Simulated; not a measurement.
# Pd2LaAl3, a composed functional: a self-consistent calculation at fixed positions

Program: an electronic-structure code (development build), plane waves with its own PAW datasets. The cell matches entry 1522022 of the Crystallography Open Database, at 0.988 times its volume per atom.

## Input

Lengths are in Å, energies in eV and positions fractional. Keys for the starting density, mixing and convergence are left out.

```yaml
crystal:
  lattice:
    - [5.48516962, 0.0, 0.0]
    - [-2.74258481, 4.75029973, 0.0]
    - [0.0, 0.0, 4.20903836]
  atoms:
    - { symbol: Pd, position: [0.3333, 0.6667, 0.0], spin: 1.0 }
    - { symbol: Pd, position: [0.6666, 0.3333, 0.0], spin: 1.0 }
    - { symbol: La, position: [0.0, 0.0, 0.0] }
    - { symbol: Al, position: [0.5, 0.0, 0.5] }
    - { symbol: Al, position: [0.5, 0.5, 0.5] }
    - { symbol: Al, position: [0.0, 0.5, 0.5] }
kpoints:
  mp_grid: { grid: [2, 2, 3], shift: [0, 0, 0] }
magnetization:
  spin_polarized: true
scf:
  occupations: { method: fermi_dirac, width: 0.1141 }
hamiltonian:
  pseudopotentials: { kind: paw }
  xc: { exchange: pbe, correlation: pbe, exx: { coeff: 0.133 } }
basis:
  ecutwfc: 420
```

## Result

The hybrid ran on the mesh above. Its free energy and density were then corrected to a 4×4×4 mesh, by adding the change that a PBE run showed between the two meshes.

- Free energy: -21818.2460 eV per cell, -3636.3743 eV per atom (its zero depends on the PAW datasets)
- Valence electrons: 56
- k-points at the start of the run: 6
- Spin: collinear, with every site's spin moment under 0.01 μB

Electrons near each atom are the smooth valence density's integral over a sphere (radii in Å: Pd 1.40, La 1.40, Al 1.40). The spheres may overlap, only waves up to 11 Å⁻¹ are summed, and the values aren't ionic charges.

| Atom | Electrons |
|---|---|
| Pd 1 | 17.49 |
| Pd 2 | 17.49 |
| La 3 | 8.19 |
| Al 4 | 2.27 |
| Al 5 | 2.27 |
| Al 6 | 2.27 |

Long-wave Fourier components of the smooth valence density, as its integral over the cell times exp(-iG·r), in electrons:

| h k l | d, Å | Re | Im |
|---|---|---|---|
| 0 1 0 | 4.750 | -9.58 | 0.00 |
| 1 0 0 | 4.750 | -9.59 | 0.00 |
| 1 -1 0 | 4.750 | -9.59 | 0.00 |
| 0 0 1 | 4.209 | 31.0 | 0.00 |
| 0 1 1 | 3.150 | -7.20 | 0.00 |
| 0 1 -1 | 3.150 | -7.20 | 0.00 |
| 1 0 1 | 3.150 | -7.21 | 0.00 |
| 1 0 -1 | 3.150 | -7.21 | 0.00 |
| 1 -1 1 | 3.150 | -7.21 | 0.00 |
| 1 -1 -1 | 3.150 | -7.21 | 0.00 |
| 1 1 0 | 2.743 | 24.6 | 0.01 |
| 1 -2 0 | 2.743 | 24.6 | 0.01 |
| 2 -1 0 | 2.743 | 24.6 | 0.01 |
| 0 2 0 | 2.375 | -6.77 | 0.00 |

This state isn't known to be the ground state.
